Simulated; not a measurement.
# V2Y2F8, r2SCAN: a self-consistent calculation at fixed positions

Program: an electronic-structure code (development build), plane waves with its own PAW datasets. The cell is a slab in vacuum. It was generated, and needn't be a real material.

## Input

Lengths are in Å, energies in eV and positions fractional. Keys for the starting density, mixing and convergence are left out.

```yaml
crystal:
  lattice:
    - [9.806153, 0.0, 0.0]
    - [-0.622613, -6.085531, 0.0]
    - [0.0, 0.0, 14.118286]
  atoms:
    - { symbol: V, position: [0.062681, 0.454539, 0.023138] }
    - { symbol: V, position: [0.914477, 0.934067, 0.182824] }
    - { symbol: "Y", position: [0.299358, 0.773813, 0.125511] }
    - { symbol: "Y", position: [0.678344, 0.616589, 0.075876] }
    - { symbol: F, position: [0.89524, 0.478658, 0.033786] }
    - { symbol: F, position: [0.855963, 0.979667, 0.068595] }
    - { symbol: F, position: [0.56552, 0.878631, 0.159111] }
    - { symbol: F, position: [0.356936, 0.066841, 0.023029] }
    - { symbol: F, position: [0.086008, 0.915003, 0.169084] }
    - { symbol: F, position: [0.612423, 0.334326, 0.185988] }
    - { symbol: F, position: [0.406621, 0.510865, 0.043756] }
    - { symbol: F, position: [0.12322, 0.418649, 0.131632] }
kpoints:
  mp_grid: { grid: [2, 3, 1], shift: [0.5, 0.0, 0.0] }
magnetization:
  spin_polarized: false
scf:
  occupations: { method: cold, width: 0.0489 }
  lower_state_search: "off"
hamiltonian:
  pseudopotentials: { kind: paw }
  xc: r2scan
basis:
  ecutwfc: 500
```

## Result

- Free energy: -20033.1450 eV per cell, -1669.4287 eV per atom (its zero depends on the PAW datasets)
- Energy extrapolated to zero smearing: -20033.1450 eV per cell
- Valence electrons: 104
- k-points at the start of the run: 3
- Spin: not polarised

Electrons near each atom are the smooth valence density's integral over a sphere (radii in Å: V 1.40, Y 1.40, F 0.96). The spheres may overlap, only waves up to 11 Å⁻¹ are summed, and the values aren't ionic charges.

| Atom | Electrons |
|---|---|
| V 1 | 13.58 |
| V 2 | 13.07 |
| Y 3 | 8.58 |
| Y 4 | 8.55 |
| F 5 | 6.84 |
| F 6 | 6.76 |
| F 7 | 6.66 |
| F 8 | 6.64 |
| F 9 | 6.81 |
| F 10 | 6.63 |
| F 11 | 6.67 |
| F 12 | 6.81 |

Long-wave Fourier components of the smooth valence density, as its integral over the cell times exp(-iG·r), in electrons:

| h k l | d, Å | Re | Im |
|---|---|---|---|
| 0 0 1 | 14.118 | 75.6 | -56.2 |
| 1 0 0 | 9.755 | 13.2 | 0.30 |
| 1 0 1 | 8.026 | 13.6 | -9.17 |
| 1 0 -1 | 8.026 | 5.36 | 3.25 |
| 0 0 2 | 7.059 | 19.9 | -65.6 |
| 0 1 0 | 6.085 | -4.57 | 11.7 |
| 1 0 2 | 5.719 | 4.60 | -13.3 |
| 1 0 -2 | 5.719 | 1.22 | -1.23 |
| 0 1 1 | 5.588 | -0.56 | -0.93 |
| 0 1 -1 | 5.588 | -21.9 | 14.2 |
| 1 -1 0 | 5.417 | 1.94 | 5.18 |
| 1 -1 1 | 5.057 | -0.80 | -0.52 |
| 1 -1 -1 | 5.057 | -4.07 | 12.4 |
| 1 1 0 | 4.942 | -0.75 | 1.85 |

This state isn't known to be the ground state.
